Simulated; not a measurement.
# Co2S8Lu4, PBE: a self-consistent calculation at fixed positions

Program: an electronic-structure code (development build), plane waves with its own PAW datasets. The cell is a known structure type with other elements put in, then strained and with its atoms displaced. It was generated, and needn't be a real material.

## Input

Lengths are in Å, energies in eV and positions fractional. Keys for the starting density, mixing and convergence are left out.

```yaml
crystal:
  lattice:
    - [-0.06385, 5.344054, 5.431863]
    - [5.140932, 0.026612, 5.341401]
    - [5.179214, 5.291874, -0.01167]
  atoms:
    - { symbol: Co, position: [0.998627, 0.005389, 0.001746] }
    - { symbol: Co, position: [0.234833, 0.259784, 0.259988] }
    - { symbol: S, position: [0.365957, 0.372507, 0.367323] }
    - { symbol: S, position: [0.366238, 0.88796, 0.870011] }
    - { symbol: S, position: [0.379426, 0.364434, 0.871571] }
    - { symbol: S, position: [0.8659, 0.368957, 0.896465] }
    - { symbol: S, position: [0.865915, 0.386366, 0.37886] }
    - { symbol: S, position: [0.874352, 0.884758, 0.864638] }
    - { symbol: S, position: [0.382295, 0.861002, 0.383035] }
    - { symbol: S, position: [0.875484, 0.886299, 0.381309] }
    - { symbol: Lu, position: [0.606666, 0.638455, 0.618546] }
    - { symbol: Lu, position: [0.133917, 0.624399, 0.613827] }
    - { symbol: Lu, position: [0.61242, 0.63681, 0.123986] }
    - { symbol: Lu, position: [0.623516, 0.124566, 0.636805] }
kpoints:
  mp_grid: { grid: [3, 3, 3], shift: [0.0, 0.5, 0.0] }
magnetization:
  spin_polarized: false
scf:
  occupations: { method: gaussian, width: 0.0267 }
  lower_state_search: "off"
hamiltonian:
  pseudopotentials: { kind: paw }
  xc: pbe
basis:
  ecutwfc: 420
```

## Result

- Free energy: -76415.5611 eV per cell, -5458.2544 eV per atom (its zero depends on the PAW datasets)
- Energy extrapolated to zero smearing: -76415.5554 eV per cell
- Valence electrons: 182
- k-points at the start of the run: 14
- Spin: not polarised

Electrons near each atom are the smooth valence density's integral over a sphere (radii in Å: Co 1.39, S 1.32, Lu 1.40). The spheres may overlap, only waves up to 11 Å⁻¹ are summed, and the values aren't ionic charges.

| Atom | Electrons |
|---|---|
| Co 1 | 16.60 |
| Co 2 | 16.57 |
| S 3 | 5.49 |
| S 4 | 5.47 |
| S 5 | 5.47 |
| S 6 | 5.43 |
| S 7 | 5.46 |
| S 8 | 5.45 |
| S 9 | 5.56 |
| S 10 | 5.45 |
| Lu 11 | 23.02 |
| Lu 12 | 22.97 |
| Lu 13 | 22.98 |
| Lu 14 | 23.07 |

Long-wave Fourier components of the smooth valence density, as its integral over the cell times exp(-iG·r), in electrons:

| h k l | d, Å | Re | Im |
|---|---|---|---|
| 1 0 0 | 6.192 | -18.8 | 12.3 |
| 0 0 1 | 6.113 | -17.5 | 15.4 |
| 1 1 1 | 6.093 | -17.4 | -15.0 |
| 0 1 0 | 6.054 | -13.7 | 17.1 |
| 1 1 0 | 5.391 | 2.21 | -0.91 |
| 1 0 1 | 5.304 | 0.15 | -0.39 |
| 0 1 1 | 5.191 | 3.73 | 1.21 |
| 2 1 1 | 3.809 | 27.9 | -3.07 |
| 1 0 -1 | 3.776 | 27.4 | 6.73 |
| 0 1 -1 | 3.754 | 27.4 | -6.31 |
| 1 -1 0 | 3.719 | 26.7 | 10.3 |
| 1 2 1 | 3.704 | 27.1 | -3.12 |
| 1 1 2 | 3.701 | 27.2 | -6.89 |
| 2 1 0 | 3.267 | 36.1 | 40.2 |

This state isn't known to be the ground state.
